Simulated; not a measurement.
# In4O8Cd2, r2SCAN: a self-consistent calculation at fixed positions

Program: an electronic-structure code (development build), plane waves with its own PAW datasets. The cell is a slab in vacuum. It was generated, and needn't be a real material.

## Input

Lengths are in Å, energies in eV and positions fractional. Keys for the starting density, mixing and convergence are left out.

```yaml
crystal:
  lattice:
    - [6.566409, 0.0, 0.0]
    - [-3.278545, 5.634364, 0.0]
    - [0.0, 0.0, 21.58879062]
  atoms:
    - { symbol: In, position: [0.902599, 0.562218, 0.5965706] }
    - { symbol: In, position: [0.948386, 0.112271, 0.60394116] }
    - { symbol: In, position: [0.39905, 0.047105, 0.60627716] }
    - { symbol: In, position: [0.754099, 0.265432, 0.4690051] }
    - { symbol: O, position: [0.913563, 0.611134, 0.39372284] }
    - { symbol: O, position: [0.603546, 0.420621, 0.51498958] }
    - { symbol: O, position: [0.470573, 0.084003, 0.40460932] }
    - { symbol: O, position: [0.489016, 0.635963, 0.40097493] }
    - { symbol: O, position: [0.900816, 0.090129, 0.40197278] }
    - { symbol: O, position: [0.639716, 0.916632, 0.53791305] }
    - { symbol: O, position: [0.113047, 0.974386, 0.54628941] }
    - { symbol: O, position: [0.018255, 0.345724, 0.54034844] }
    - { symbol: Cd, position: [0.071261, 0.932378, 0.43768778] }
    - { symbol: Cd, position: [0.402501, 0.5598, 0.50559312] }
kpoints:
  mp_grid: { grid: [3, 3, 1], shift: [0.0, 0.5, 0.0] }
magnetization:
  spin_polarized: false
scf:
  occupations: { method: fermi_dirac }
  lower_state_search: "off"
hamiltonian:
  pseudopotentials: { kind: paw }
  xc: r2scan
efield:
  axis: 3
  dipole_correction: true
basis:
  ecutwfc: 500
```

## Result

- Free energy: -43512.3323 eV per cell, -3108.0237 eV per atom (its zero depends on the PAW datasets)
- Energy extrapolated to zero smearing: -43512.0712 eV per cell
- Valence electrons: 140
- k-points at the start of the run: 5
- Spin: not polarised

Electrons near each atom are the smooth valence density's integral over a sphere (radii in Å: In 1.40, O 0.95, Cd 1.40). The spheres may overlap, only waves up to 11 Å⁻¹ are summed, and the values aren't ionic charges.

| Atom | Electrons |
|---|---|
| In 1 | 11.29 |
| In 2 | 11.66 |
| In 3 | 11.32 |
| In 4 | 11.48 |
| O 5 | 5.33 |
| O 6 | 5.70 |
| O 7 | 5.34 |
| O 8 | 5.16 |
| O 9 | 5.38 |
| O 10 | 5.55 |
| O 11 | 5.62 |
| O 12 | 5.75 |
| Cd 13 | 18.79 |
| Cd 14 | 18.86 |

Long-wave Fourier components of the smooth valence density, as its integral over the cell times exp(-iG·r), in electrons:

| h k l | d, Å | Re | Im |
|---|---|---|---|
| 0 0 1 | 21.589 | -124 | 4.66 |
| 0 0 2 | 10.794 | 82.7 | -5.91 |
| 0 0 3 | 7.196 | -33.5 | 3.05 |
| 1 0 0 | 5.676 | 12.0 | 4.62 |
| 1 -1 0 | 5.671 | 5.21 | -6.28 |
| 0 1 0 | 5.634 | 11.1 | -4.66 |
| 1 0 1 | 5.489 | -8.18 | -2.12 |
| 1 0 -1 | 5.489 | -9.39 | -4.95 |
| 1 -1 1 | 5.485 | -7.30 | -1.33 |
| 1 -1 -1 | 5.485 | -4.59 | 8.78 |
| 0 1 1 | 5.452 | -1.28 | 4.08 |
| 0 1 -1 | 5.452 | -13.5 | 3.96 |
| 0 0 4 | 5.397 | -5.91 | 1.56 |
| 1 0 2 | 5.024 | -0.34 | -0.57 |

This state isn't known to be the ground state.
